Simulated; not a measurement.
# Te6Os6, a composed functional: a self-consistent calculation at fixed positions

Program: an electronic-structure code (development build), plane waves with its own PAW datasets. The cell is a known structure type with other elements put in, at an estimated volume. It was generated, and needn't be a real material.

## Input

Lengths are in Å, energies in eV and positions fractional. Keys for the starting density, mixing and convergence are left out.

```yaml
crystal:
  lattice:
    - [0.0, 3.97753265, 0.0]
    - [8.48969562, -1.98876633, 0.0]
    - [-2.54432358, 0.0, -9.88020288]
  atoms:
    - { symbol: Te, position: [0.45971, 0.91942, 0.17264] }
    - { symbol: Te, position: [0.54029, 0.08058, 0.82736] }
    - { symbol: Te, position: [0.15659, 0.31318, 0.55126] }
    - { symbol: Te, position: [0.84341, 0.68682, 0.44874] }
    - { symbol: Os, position: [0.75885, 0.5177, 0.1994] }
    - { symbol: Os, position: [0.24115, 0.4823, 0.8006] }
    - { symbol: Os, position: [0.43676, 0.87352, 0.4173] }
    - { symbol: Os, position: [0.56324, 0.12648, 0.5827] }
    - { symbol: Te, position: [0.15828, 0.31656, 0.17774] }
    - { symbol: Te, position: [0.84172, 0.68344, 0.82226] }
    - { symbol: Os, position: [0.86261, 0.72522, 0.0809] }
    - { symbol: Os, position: [0.13739, 0.27478, 0.9191] }
kpoints:
  mp_grid: { grid: [5, 3, 2], shift: [0.5, 0.5, 0.5] }
magnetization:
  spin_polarized: false
scf:
  occupations: { method: fermi_dirac }
  lower_state_search: "off"
hamiltonian:
  pseudopotentials: { kind: paw }
  xc: { exchange: { pbe: 0.88, rpw86: 0.12 }, correlation: pbesol }
basis:
  ecutwfc: 420
```

## Result

- Free energy: -110420.5815 eV per cell, -9201.7151 eV per atom (its zero depends on the PAW datasets)
- Energy extrapolated to zero smearing: -110420.4131 eV per cell
- Valence electrons: 192
- k-points at the start of the run: 15
- Spin: not polarised

Electrons near each atom are the smooth valence density's integral over a sphere (radii in Å: Te 1.40, Os 1.40). The spheres may overlap, only waves up to 11 Å⁻¹ are summed, and the values aren't ionic charges.

| Atom | Electrons |
|---|---|
| Te 1 | 14.23 |
| Te 2 | 14.23 |
| Te 3 | 14.22 |
| Te 4 | 14.22 |
| Os 5 | 14.95 |
| Os 6 | 14.95 |
| Os 7 | 14.90 |
| Os 8 | 14.90 |
| Te 9 | 14.27 |
| Te 10 | 14.27 |
| Os 11 | 14.94 |
| Os 12 | 14.94 |

Long-wave Fourier components of the smooth valence density, as its integral over the cell times exp(-iG·r), in electrons:

| h k l | d, Å | Re | Im |
|---|---|---|---|
| 0 0 1 | 9.880 | 8.31 | 0.00 |
| 0 1 0 | 8.222 | -10.8 | 0.00 |
| 0 1 -1 | 7.274 | -37.5 | 0.00 |
| 0 1 1 | 5.663 | 10.3 | 0.00 |
| 0 0 2 | 4.940 | -3.78 | 0.00 |
| 0 1 -2 | 4.795 | 27.9 | 0.00 |
| 0 2 -1 | 4.183 | -28.9 | 0.00 |
| 0 2 0 | 4.111 | -19.5 | 0.00 |
| 1 -1 0 | 3.866 | -1.89 | 0.00 |
| 1 0 0 | 3.866 | -1.90 | 0.00 |
| 0 1 2 | 3.833 | -1.41 | 0.00 |
| 1 -1 1 | 3.674 | 4.98 | 0.00 |
| 1 0 -1 | 3.674 | 4.98 | 0.00 |
| 0 2 -2 | 3.637 | -47.9 | 0.00 |

This state isn't known to be the ground state.
